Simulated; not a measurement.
# Rb2F6Ge, r2SCAN: a self-consistent calculation at fixed positions

Program: an electronic-structure code (development build), plane waves with its own PAW datasets. The cell is strained, with displaced atoms. It was generated, and needn't be a real material.

## Input

Lengths are in Å, energies in eV and positions fractional. Keys for the starting density, mixing and convergence are left out.

```yaml
crystal:
  lattice:
    - [5.650793, 0.00609, -0.00395]
    - [-2.820122, 4.883697, -0.00861]
    - [-0.003251, -0.010059, 4.650945]
  atoms:
    - { symbol: Rb, position: [0.33064, 0.660671, 0.69335] }
    - { symbol: Rb, position: [0.662108, 0.332585, 0.294969] }
    - { symbol: F, position: [0.137114, 0.843898, 0.219081] }
    - { symbol: F, position: [0.141178, 0.283364, 0.21352] }
    - { symbol: F, position: [0.714531, 0.855691, 0.212663] }
    - { symbol: F, position: [0.858141, 0.147536, 0.784388] }
    - { symbol: F, position: [0.285704, 0.145419, 0.778843] }
    - { symbol: F, position: [0.861195, 0.717744, 0.791914] }
    - { symbol: Ge, position: [0.998951, 0.997053, 0.001087] }
kpoints:
  mp_grid: { grid: [4, 4, 4], shift: [0.5, 0.5, 0.0] }
magnetization:
  spin_polarized: false
scf:
  occupations: { method: fermi_dirac }
  lower_state_search: "off"
hamiltonian:
  pseudopotentials: { kind: paw }
  xc: r2scan
basis:
  ecutwfc: 500
```

## Result

- Free energy: -15726.2457 eV per cell, -1747.3606 eV per atom (its zero depends on the PAW datasets)
- Energy extrapolated to zero smearing: -15726.2457 eV per cell
- Valence electrons: 74
- k-points at the start of the run: 32
- Spin: not polarised

Electrons near each atom are the smooth valence density's integral over a sphere (radii in Å: Rb 1.40, F 0.96, Ge 1.40). The spheres may overlap, only waves up to 11 Å⁻¹ are summed, and the values aren't ionic charges.

| Atom | Electrons |
|---|---|
| Rb 1 | 7.48 |
| Rb 2 | 7.47 |
| F 3 | 6.83 |
| F 4 | 6.85 |
| F 5 | 6.86 |
| F 6 | 6.83 |
| F 7 | 6.83 |
| F 8 | 6.88 |
| Ge 9 | 16.93 |

Long-wave Fourier components of the smooth valence density, as its integral over the cell times exp(-iG·r), in electrons:

| h k l | d, Å | Re | Im |
|---|---|---|---|
| 1 0 0 | 4.896 | 18.7 | -0.01 |
| 1 -1 0 | 4.887 | 18.3 | -0.11 |
| 0 1 0 | 4.887 | 17.7 | 0.25 |
| 0 0 1 | 4.651 | 15.8 | -0.23 |
| 1 0 -1 | 3.378 | 12.8 | 0.91 |
| 0 1 -1 | 3.376 | 14.3 | 0.17 |
| 1 -1 1 | 3.371 | 12.7 | -0.09 |
| 1 -1 -1 | 3.368 | 15.4 | -0.31 |
| 1 0 1 | 3.366 | 15.7 | 0.97 |
| 0 1 1 | 3.362 | 13.2 | 0.41 |
| 2 -1 0 | 2.825 | 8.23 | -0.03 |
| 1 1 0 | 2.825 | 8.31 | 1.16 |
| 1 -2 0 | 2.820 | 7.91 | 0.03 |
| 2 0 0 | 2.448 | -6.89 | -0.03 |

This state isn't known to be the ground state.
